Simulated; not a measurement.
# Sc2P2O8, PBE: a self-consistent calculation at fixed positions

Program: an electronic-structure code (development build), plane waves with its own PAW datasets. The cell matches entry 9001949 of the Crystallography Open Database, at 1.038 times its volume per atom.

## Input

Lengths are in Å, energies in eV and positions fractional. Keys for the starting density, mixing and convergence are left out.

```yaml
crystal:
  lattice:
    - [-3.336066, 3.336066, 2.939627]
    - [3.336066, -3.336066, 2.939627]
    - [3.336066, 3.336066, -2.939627]
  atoms:
    - { symbol: Sc, position: [0.875, 0.125, 0.75] }
    - { symbol: Sc, position: [0.125, 0.875, 0.25] }
    - { symbol: P, position: [0.625, 0.375, 0.25] }
    - { symbol: P, position: [0.375, 0.625, 0.75] }
    - { symbol: O, position: [0.2767, 0.2067, 0.07] }
    - { symbol: O, position: [0.2067, 0.6367, 0.93] }
    - { symbol: O, position: [0.6367, 0.2067, 0.43] }
    - { symbol: O, position: [0.2067, 0.2767, 0.57] }
    - { symbol: O, position: [0.7233, 0.7933, 0.93] }
    - { symbol: O, position: [0.7933, 0.7233, 0.43] }
    - { symbol: O, position: [0.3633, 0.7933, 0.57] }
    - { symbol: O, position: [0.7933, 0.3633, 0.07] }
kpoints:
  mp_grid: { grid: [4, 4, 4], shift: [0.5, 0.5, 0.5] }
magnetization:
  spin_polarized: false
scf:
  occupations: { method: fermi_dirac }
  lower_state_search: "off"
hamiltonian:
  pseudopotentials: { kind: paw }
  xc: pbe
total_charge: 2
basis:
  ecutwfc: 420
```

## Result

- Free energy: -10349.8117 eV per cell, -862.4843 eV per atom (its zero depends on the PAW datasets)
- Energy extrapolated to zero smearing: -10349.6674 eV per cell
- Valence electrons: 78
- k-points at the start of the run: 11
- Spin: not polarised

Electrons near each atom are the smooth valence density's integral over a sphere (radii in Å: Sc 1.40, P 1.39, O 0.95). The spheres may overlap, only waves up to 11 Å⁻¹ are summed, and the values aren't ionic charges.

| Atom | Electrons |
|---|---|
| Sc 1 | 9.49 |
| Sc 2 | 9.49 |
| P 3 | 9.26 |
| P 4 | 9.26 |
| O 5 | 5.79 |
| O 6 | 5.79 |
| O 7 | 5.79 |
| O 8 | 5.79 |
| O 9 | 5.79 |
| O 10 | 5.79 |
| O 11 | 5.79 |
| O 12 | 5.79 |

Long-wave Fourier components of the smooth valence density, as its integral over the cell times exp(-iG·r), in electrons:

| h k l | d, Å | Re | Im |
|---|---|---|---|
| 1 0 -1 | 4.411 | 4.40 | 0.00 |
| 0 1 0 | 4.411 | 4.40 | 0.00 |
| 0 1 -1 | 4.411 | -4.40 | 0.00 |
| 1 0 0 | 4.411 | 4.40 | 0.00 |
| 1 -1 -1 | 3.336 | 23.9 | 0.00 |
| 1 -1 1 | 3.336 | -23.9 | 0.00 |
| 0 1 1 | 2.661 | -3.17 | 0.00 |
| 0 1 -2 | 2.661 | 3.17 | 0.00 |
| 1 0 1 | 2.661 | 3.17 | 0.00 |
| 1 0 -2 | 2.661 | 3.17 | 0.00 |
| 1 -2 0 | 2.661 | 3.17 | 0.00 |
| 1 -2 1 | 2.661 | 3.17 | 0.00 |
| 2 -1 0 | 2.661 | 3.17 | 0.00 |
| 2 -1 -1 | 2.661 | -3.17 | 0.00 |

This state isn't known to be the ground state.
